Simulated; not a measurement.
# O4Ag2Ga2, PBE with spin-orbit coupling: a self-consistent calculation at fixed positions

Program: an electronic-structure code (development build), plane waves with its own PAW datasets. The cell matches entry 1509345 of the Crystallography Open Database, at 0.998 times its volume per atom.

## Input

Lengths are in Å, energies in eV and positions fractional. Keys for the starting density, mixing and convergence are left out.

```yaml
crystal:
  lattice:
    - [3.02807977, 0.0, 0.0]
    - [-1.51403988, 2.62239741, 0.0]
    - [0.0, 0.0, 12.35891383]
  atoms:
    - { symbol: O, position: [0.3333, 0.6667, 0.0804] }
    - { symbol: O, position: [0.6666, 0.3333, 0.5804] }
    - { symbol: O, position: [0.3333, 0.6667, 0.4196] }
    - { symbol: O, position: [0.6667, 0.3334, 0.9196] }
    - { symbol: Ag, position: [0.3333, 0.6667, 0.25] }
    - { symbol: Ag, position: [0.6666, 0.3333, 0.75] }
    - { symbol: Ga, position: [0.0, 0.0, 0.0] }
    - { symbol: Ga, position: [0.0, 0.0, 0.5] }
kpoints:
  mp_grid: { grid: [7, 7, 2], shift: [0.0, 0.0, 0.5] }
magnetization:
  noncollinear: true
  spin_orbit: true
scf:
  occupations: { method: fermi_dirac }
hamiltonian:
  pseudopotentials: { kind: paw_fr }
  xc: pbe
basis:
  ecutwfc: 420
```

## Result

- Free energy: -25021.6057 eV per cell, -3127.7007 eV per atom (its zero depends on the PAW datasets)
- Energy extrapolated to zero smearing: -25021.6050 eV per cell
- Valence electrons: 88
- k-points at the start of the run: 49
- Spin: spinor wavefunctions, with every site's spin moment under 0.01 μB

Electrons near each atom are the smooth valence density's integral over a sphere (radii in Å: O 0.95, Ag 1.40, Ga 1.40). The spheres may overlap, only waves up to 11 Å⁻¹ are summed, and the values aren't ionic charges.

| Atom | Electrons |
|---|---|
| O 1 | 5.73 |
| O 2 | 5.72 |
| O 3 | 5.72 |
| O 4 | 5.73 |
| Ag 5 | 18.14 |
| Ag 6 | 18.14 |
| Ga 7 | 12.77 |
| Ga 8 | 12.77 |

Long-wave Fourier components of the smooth valence density, as the integral over the cell of the density times exp(-iG·r), in electrons:

| h k l | d, Å | Re | Im |
|---|---|---|---|
| 0 0 2 | 6.179 | 1.10 | 0.00 |
| 0 0 4 | 3.090 | 36.2 | 0.00 |
| 0 1 0 | 2.622 | -2.70 | 0.00 |
| 1 0 0 | 2.622 | -2.71 | 0.00 |
| 1 -1 0 | 2.622 | -2.71 | -0.01 |
| 0 1 1 | 2.565 | 25.8 | 0.00 |
| 0 1 -1 | 2.565 | -25.9 | 0.00 |
| 1 0 1 | 2.565 | -25.8 | -0.01 |
| 1 0 -1 | 2.565 | 25.8 | 0.01 |
| 1 -1 1 | 2.565 | 25.8 | 0.01 |
| 1 -1 -1 | 2.565 | -25.8 | -0.01 |
| 0 1 2 | 2.414 | 22.3 | 0.00 |
| 0 1 -2 | 2.414 | 22.3 | 0.00 |
| 1 0 2 | 2.414 | 22.3 | 0.00 |

This state isn't known to be the ground state.
